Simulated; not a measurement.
# S4Cs2Pd3F, a composed functional +U: a self-consistent calculation at fixed positions

Program: an electronic-structure code (development build), plane waves with its own PAW datasets. The cell is a crystal's, with a point defect. It was generated, and needn't be a real material.

## Input

Lengths are in Å, energies in eV and positions fractional. Keys for the starting density, mixing and convergence are left out.

```yaml
crystal:
  lattice:
    - [3.216431, -0.062963, 5.441249]
    - [3.133731, -7.225351, 0.13279]
    - [3.27697, 0.164087, -5.475508]
  atoms:
    - { symbol: S, position: [0.581917, 0.233725, 0.213618] }
    - { symbol: S, position: [0.222834, 0.201925, 0.595119] }
    - { symbol: S, position: [0.441233, 0.811042, 0.76542] }
    - { symbol: S, position: [0.765988, 0.765343, 0.435474] }
    - { symbol: Cs, position: [0.172043, 0.672286, 0.189032] }
    - { symbol: Cs, position: [0.772906, 0.362644, 0.799605] }
    - { symbol: Pd, position: [0.467829, 0.003667, 0.449682] }
    - { symbol: Pd, position: [0.98466, 0.024852, 0.480459] }
    - { symbol: Pd, position: [0.499231, 0.005493, 0.031574] }
    - { symbol: F, position: [0.820998, 0.296309, 0.293112] }
kpoints:
  mp_grid: { grid: [4, 3, 4], shift: [0.5, 0.0, 0.0] }
magnetization:
  spin_polarized: false
scf:
  occupations: { method: fermi_dirac }
  lower_state_search: "off"
hamiltonian:
  pseudopotentials: { kind: paw }
  xc:
    exchange: { pbe: { weight: 1.0, kappa: 0.707, mu: 0.1285 } }
    correlation: pbe
  hubbard:
    projectors: all-electron-ortho-atomic
    sites: [{ species: Pd, l: d, u_eff: 2.7 }]
basis:
  ecutwfc: 420
```

## Result

- Free energy: -36192.0144 eV per cell, -3619.2014 eV per atom (its zero depends on the PAW datasets)
- Energy extrapolated to zero smearing: -36191.9525 eV per cell
- Valence electrons: 103
- k-points at the start of the run: 24
- Spin: not polarised

Electrons near each atom are the smooth valence density's integral over a sphere (radii in Å: S 1.32, Cs 1.40, Pd 1.40, F 0.96). The spheres may overlap, only waves up to 11 Å⁻¹ are summed, and the values aren't ionic charges.

| Atom | Electrons |
|---|---|
| S 1 | 6.34 |
| S 2 | 5.39 |
| S 3 | 5.24 |
| S 4 | 5.25 |
| Cs 5 | 6.68 |
| Cs 6 | 6.68 |
| Pd 7 | 17.32 |
| Pd 8 | 17.66 |
| Pd 9 | 17.45 |
| F 10 | 6.93 |

Eigenvalues of the Hubbard occupation matrices (for one spin):

- Pd 7 4d: 0.71 0.97 0.98 0.99 0.99
- Pd 8 4d: 0.72 0.96 0.97 0.98 0.99
- Pd 9 4d: 0.71 0.96 0.97 0.98 0.99

Long-wave Fourier components of the smooth valence density, as its integral over the cell times exp(-iG·r), in electrons:

| h k l | d, Å | Re | Im |
|---|---|---|---|
| 0 1 0 | 7.269 | 44.3 | -9.03 |
| 1 0 -1 | 5.455 | -20.3 | -1.75 |
| 0 0 1 | 5.313 | -19.2 | -14.8 |
| 1 0 0 | 5.198 | -15.8 | 5.29 |
| 1 1 0 | 5.179 | -10.1 | -8.57 |
| 0 1 1 | 5.146 | -19.1 | -4.02 |
| 1 1 -1 | 4.452 | -18.9 | 6.85 |
| 1 -1 -1 | 4.279 | -20.8 | -14.1 |
| 0 1 -1 | 3.755 | -12.4 | 9.09 |
| 1 -1 0 | 3.661 | -24.0 | -2.28 |
| 1 2 0 | 3.642 | -23.4 | -9.75 |
| 0 2 0 | 3.634 | 19.3 | -1.37 |
| 0 2 1 | 3.582 | -13.7 | 2.23 |
| 1 1 1 | 3.245 | -0.22 | 5.02 |

This state isn't known to be the ground state.
